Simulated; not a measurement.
# As2Na6, a composed functional: a self-consistent calculation at fixed positions

Program: an electronic-structure code (development build), plane waves with its own PAW datasets. The cell is a slab in vacuum. It was generated, and needn't be a real material.

## Input

Lengths are in Å, energies in eV and positions fractional. Keys for the starting density, mixing and convergence are left out.

```yaml
crystal:
  lattice:
    - [4.961479, 0.0, 0.0]
    - [-2.497292, -4.224439, 0.0]
    - [0.0, 0.0, 24.21010745]
  atoms:
    - { symbol: As, position: [0.634691, 0.340776, 0.4180219] }
    - { symbol: As, position: [0.363336, 0.689691, 0.57295694] }
    - { symbol: Na, position: [0.984659, 0.008809, 0.42787418] }
    - { symbol: Na, position: [0.023799, 0.962965, 0.58895155] }
    - { symbol: Na, position: [0.687159, 0.284033, 0.52754873] }
    - { symbol: Na, position: [0.337459, 0.65793, 0.35109303] }
    - { symbol: Na, position: [0.646505, 0.322211, 0.64890697] }
    - { symbol: Na, position: [0.349574, 0.651462, 0.47492253] }
kpoints:
  mp_grid: { grid: [4, 4, 1], shift: [0.0, 0.5, 0.0] }
magnetization:
  spin_polarized: false
scf:
  occupations: { method: fermi_dirac }
  lower_state_search: "off"
hamiltonian:
  pseudopotentials: { kind: paw }
  xc: { exchange: r2scan, correlation: pbesol }
efield:
  axis: 3
  dipole_correction: true
basis:
  ecutwfc: 500
```

## Result

- Free energy: -18685.8714 eV per cell, -2335.7339 eV per atom (its zero depends on the PAW datasets)
- Energy extrapolated to zero smearing: -18685.8685 eV per cell
- Valence electrons: 84
- k-points at the start of the run: 8
- Spin: not polarised

Electrons near each atom are the smooth valence density's integral over a sphere (radii in Å: As 1.40, Na 1.40). The spheres may overlap, only waves up to 11 Å⁻¹ are summed, and the values aren't ionic charges.

| Atom | Electrons |
|---|---|
| As 1 | 14.08 |
| As 2 | 14.13 |
| Na 3 | 8.36 |
| Na 4 | 8.38 |
| Na 5 | 8.42 |
| Na 6 | 8.17 |
| Na 7 | 8.17 |
| Na 8 | 8.50 |

Long-wave Fourier components of the smooth valence density, as the integral over the cell of the density times exp(-iG·r), in electrons:

| h k l | d, Å | Re | Im |
|---|---|---|---|
| 0 0 1 | 24.210 | -70.3 | 0.20 |
| 0 0 2 | 12.105 | 37.2 | -0.26 |
| 0 0 3 | 8.070 | -2.90 | 0.18 |
| 0 0 4 | 6.053 | -17.8 | -0.04 |
| 0 0 5 | 4.842 | 22.1 | -0.13 |
| 1 -1 0 | 4.286 | -9.92 | 0.28 |
| 1 0 0 | 4.271 | -17.2 | -0.08 |
| 0 1 0 | 4.224 | -9.79 | 0.73 |
| 1 -1 1 | 4.220 | 11.5 | -2.19 |
| 1 -1 -1 | 4.220 | 4.17 | 0.33 |
| 1 0 1 | 4.206 | 11.3 | 0.86 |
| 1 0 -1 | 4.206 | 15.8 | -0.73 |
| 0 1 1 | 4.162 | 8.37 | 2.00 |
| 0 1 -1 | 4.162 | 6.02 | -3.75 |

This state isn't known to be the ground state.
